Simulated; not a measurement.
# CaO2Ni, a composed functional: a self-consistent calculation at fixed positions

Program: an electronic-structure code (development build), plane waves with its own PAW datasets. The cell is a known structure type with other elements put in, at an estimated volume. It was generated, and needn't be a real material.

## Input

Lengths are in Å, energies in eV and positions fractional. Keys for the starting density, mixing and convergence are left out.

```yaml
crystal:
  lattice:
    - [0.0, 2.76693425, 0.0]
    - [3.1981787, -1.38346663, 0.0]
    - [-0.05416208, 1.38346663, -5.28105356]
  atoms:
    - { symbol: Ca, position: [0.5, 0.5, 0.5] }
    - { symbol: O, position: [0.3334, 0.8895, 0.2227] }
    - { symbol: O, position: [0.6666, 0.1105, 0.7773] }
    - { symbol: Ni, position: [0.0, 0.0, 0.0] }
kpoints:
  mp_grid: { grid: [7, 6, 4], shift: [0.0, 0.0, 0.0] }
magnetization:
  spin_polarized: false
scf:
  occupations: { method: fermi_dirac }
  lower_state_search: "off"
hamiltonian:
  pseudopotentials: { kind: paw }
  xc: { exchange: { pbe: 0.67, b88: 0.33 }, correlation: pbe }
basis:
  ecutwfc: 420
```

## Result

- Free energy: -8798.2039 eV per cell, -2199.5510 eV per atom (its zero depends on the PAW datasets)
- Energy extrapolated to zero smearing: -8798.1960 eV per cell
- Valence electrons: 40
- k-points at the start of the run: 86
- Spin: not polarised

Electrons near each atom are the smooth valence density's integral over a sphere (radii in Å: Ca 1.40, O 0.95, Ni 1.38). The spheres may overlap, only waves up to 11 Å⁻¹ are summed, and the values aren't ionic charges.

| Atom | Electrons |
|---|---|
| Ca 1 | 8.69 |
| O 2 | 5.72 |
| O 3 | 5.72 |
| Ni 4 | 18.68 |

Long-wave Fourier components of the smooth valence density, as its integral over the cell times exp(-iG·r), in electrons:

| h k l | d, Å | Re | Im |
|---|---|---|---|
| 0 0 1 | 5.281 | 10.2 | 0.00 |
| 0 1 0 | 3.198 | 15.0 | 0.00 |
| 0 1 -1 | 2.748 | 13.8 | 0.00 |
| 0 1 1 | 2.723 | 24.3 | 0.00 |
| 0 0 2 | 2.640 | 9.97 | 0.00 |
| 1 0 0 | 2.471 | 3.68 | 0.00 |
| 1 -1 1 | 2.471 | 3.68 | 0.00 |
| 1 0 1 | 2.467 | 9.69 | 0.00 |
| 1 -1 0 | 2.467 | 9.69 | 0.00 |
| 1 -1 2 | 2.064 | 19.6 | 0.00 |
| 1 0 -1 | 2.064 | 19.6 | 0.00 |
| 1 0 2 | 2.056 | 8.22 | 0.00 |
| 1 -1 -1 | 2.056 | 8.22 | 0.00 |
| 0 1 -2 | 2.046 | 1.24 | 0.00 |

This state isn't known to be the ground state.
